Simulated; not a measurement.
# Yb4Mg4Pd4, a composed functional +U: a self-consistent calculation at fixed positions

Program: an electronic-structure code (development build), plane waves with its own PAW datasets. The cell is strained, with displaced atoms. It was generated, and needn't be a real material.

## Input

Lengths are in Å, energies in eV and positions fractional. Keys for the starting density, mixing and convergence are left out.

```yaml
crystal:
  lattice:
    - [7.372705, -0.00617, -0.111774]
    - [-0.003589, 4.287833, -0.167252]
    - [-0.130332, -0.335252, 8.506269]
  atoms:
    - { symbol: Yb, position: [0.013023, 0.234614, 0.682067] }
    - { symbol: Yb, position: [0.438418, 0.756422, 0.150143] }
    - { symbol: Yb, position: [0.5404, 0.251603, 0.809108] }
    - { symbol: Yb, position: [0.987667, 0.756694, 0.331722] }
    - { symbol: Mg, position: [0.122317, 0.286197, 0.071711] }
    - { symbol: Mg, position: [0.364252, 0.688685, 0.557645] }
    - { symbol: Mg, position: [0.627713, 0.206812, 0.427708] }
    - { symbol: Mg, position: [0.87598, 0.72867, 0.930346] }
    - { symbol: Pd, position: [0.280335, 0.268207, 0.3655] }
    - { symbol: Pd, position: [0.214839, 0.740177, 0.850699] }
    - { symbol: Pd, position: [0.740183, 0.239161, 0.086939] }
    - { symbol: Pd, position: [0.746978, 0.758365, 0.595701] }
kpoints:
  mp_grid: { grid: [3, 4, 2], shift: [0.5, 0.0, 0.0] }
magnetization:
  spin_polarized: false
scf:
  occupations: { method: fermi_dirac, width: 0.0252 }
hamiltonian:
  pseudopotentials: { kind: paw }
  xc: { exchange: slater, correlation: pbe }
  hubbard:
    projectors: all-electron-ortho-atomic
    sites:
      - { species: Pd, l: d, u_eff: 2.2 }
      - { species: Yb, l: f, u_eff: 7.01 }
basis:
  ecutwfc: 420
```

## Result

- Free energy: -88645.5284 eV per cell, -7387.1274 eV per atom (its zero depends on the PAW datasets)
- Energy extrapolated to zero smearing: -88645.5220 eV per cell
- Valence electrons: 208
- k-points at the start of the run: 14
- Spin: not polarised

Electrons near each atom are the smooth valence density's integral over a sphere (radii in Å: Yb 1.40, Mg 1.40, Pd 1.40). The spheres may overlap, only waves up to 11 Å⁻¹ are summed, and the values aren't ionic charges.

| Atom | Electrons |
|---|---|
| Yb 1 | 22.15 |
| Yb 2 | 22.11 |
| Yb 3 | 22.12 |
| Yb 4 | 22.10 |
| Mg 5 | 9.03 |
| Mg 6 | 9.12 |
| Mg 7 | 9.05 |
| Mg 8 | 9.08 |
| Pd 9 | 17.37 |
| Pd 10 | 17.31 |
| Pd 11 | 17.27 |
| Pd 12 | 17.33 |

Eigenvalues of the Hubbard occupation matrices (for one spin):

- Yb 1 4f: 0.99 0.99 1.00 1.00 1.00 1.00 1.00
- Yb 2 4f: 1.00 1.00 1.00 1.00 1.00 1.00 1.00
- Yb 3 4f: 1.00 1.00 1.00 1.00 1.00 1.00 1.00
- Yb 4 4f: 1.00 1.00 1.00 1.00 1.00 1.00 1.00
- Pd 9 4d: 0.95 0.96 0.96 0.96 0.96
- Pd 10 4d: 0.95 0.95 0.96 0.96 0.96
- Pd 11 4d: 0.94 0.95 0.96 0.96 0.97
- Pd 12 4d: 0.95 0.95 0.96 0.96 0.96

Long-wave Fourier components of the smooth valence density, as its integral over the cell times exp(-iG·r), in electrons:

| h k l | d, Å | Re | Im |
|---|---|---|---|
| 0 0 1 | 8.484 | 0.03 | 4.55 |
| 1 0 0 | 7.370 | 2.08 | -2.49 |
| 1 0 -1 | 5.650 | -3.71 | -4.13 |
| 1 0 1 | 5.481 | -20.5 | 2.93 |
| 0 1 0 | 4.278 | -1.34 | -0.05 |
| 0 0 2 | 4.242 | -16.0 | -0.65 |
| 0 1 -1 | 3.946 | -18.8 | -2.00 |
| 1 0 -2 | 3.726 | -25.9 | 8.58 |
| 1 -1 0 | 3.705 | -8.15 | 0.34 |
| 0 1 1 | 3.705 | 15.2 | -3.94 |
| 1 1 0 | 3.694 | 9.23 | 15.2 |
| 2 0 0 | 3.685 | 13.0 | 0.78 |
| 1 0 2 | 3.629 | 16.8 | 20.9 |
| 1 1 -1 | 3.495 | 18.8 | -14.1 |

This state isn't known to be the ground state.
